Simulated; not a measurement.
# BFH2, BLYP: a self-consistent calculation at fixed positions

Program: an electronic-structure code (development build), plane waves with its own PAW datasets. The system is an isolated atom, molecule or cluster in a periodic box.

## Input

Lengths are in Å, energies in eV and positions fractional. Keys for the starting density, mixing and convergence are left out.

```yaml
crystal:
  lattice:
    - [13.435496, 0.0, 0.0]
    - [0.0, 13.435496, 0.0]
    - [0.0, 0.0, 13.435496]
  atoms:
    - { symbol: B, position: [0.5, 0.5, 0.5] }
    - { symbol: F, position: [0.594447664, 0.5, 0.538800688] }
    - { symbol: H, position: [0.462155899, 0.565547905, 0.531093986] }
    - { symbol: H, position: [0.462155899, 0.434452095, 0.531093986] }
kpoints:
  mp_grid: { grid: [1, 1, 1], shift: [0.0, 0.0, 0.0] }
magnetization:
  spin_polarized: false
scf:
  occupations: { method: fermi_dirac }
  lower_state_search: "off"
hamiltonian:
  pseudopotentials: { kind: paw }
  xc: blyp
basis:
  ecutwfc: 420
```

## Result

- Free energy: -998.0323 eV per cell, -249.5081 eV per atom (its zero depends on the PAW datasets)
- Energy extrapolated to zero smearing: -998.0323 eV per cell
- Valence electrons: 12
- k-points at the start of the run: 1
- Spin: not polarised

Electrons near each atom are the smooth valence density's integral over a sphere (radii in Å: B 1.15, F 0.96, H 0.66). The spheres may overlap, only waves up to 11 Å⁻¹ are summed, and the values aren't ionic charges.

| Atom | Electrons |
|---|---|
| B 1 | 4.09 |
| F 2 | 6.77 |
| H 3 | 0.88 |
| H 4 | 0.88 |

Long-wave Fourier components of the smooth valence density, as its integral over the cell times exp(-iG·r), in electrons:

| h k l | d, Å | Re | Im |
|---|---|---|---|
| 0 0 1 | 13.435 | -11.5 | 2.16 |
| 0 1 0 | 13.435 | -11.5 | 0.00 |
| 1 0 0 | 13.435 | -10.5 | 3.45 |
| 0 1 1 | 9.500 | 11.1 | -2.09 |
| 0 1 -1 | 9.500 | 11.1 | 2.09 |
| 1 0 1 | 9.500 | 9.17 | -5.12 |
| 1 0 -1 | 9.500 | 10.9 | -1.48 |
| 1 1 0 | 9.500 | 10.0 | -3.45 |
| 1 -1 0 | 9.500 | 10.0 | -3.45 |
| 1 1 1 | 7.757 | -8.79 | 5.06 |
| 1 1 -1 | 7.757 | -10.5 | 1.53 |
| 1 -1 1 | 7.757 | -8.79 | 5.06 |
| 1 -1 -1 | 7.757 | -10.5 | 1.53 |
| 0 0 2 | 6.718 | 10.2 | -4.00 |

This state isn't known to be the ground state.
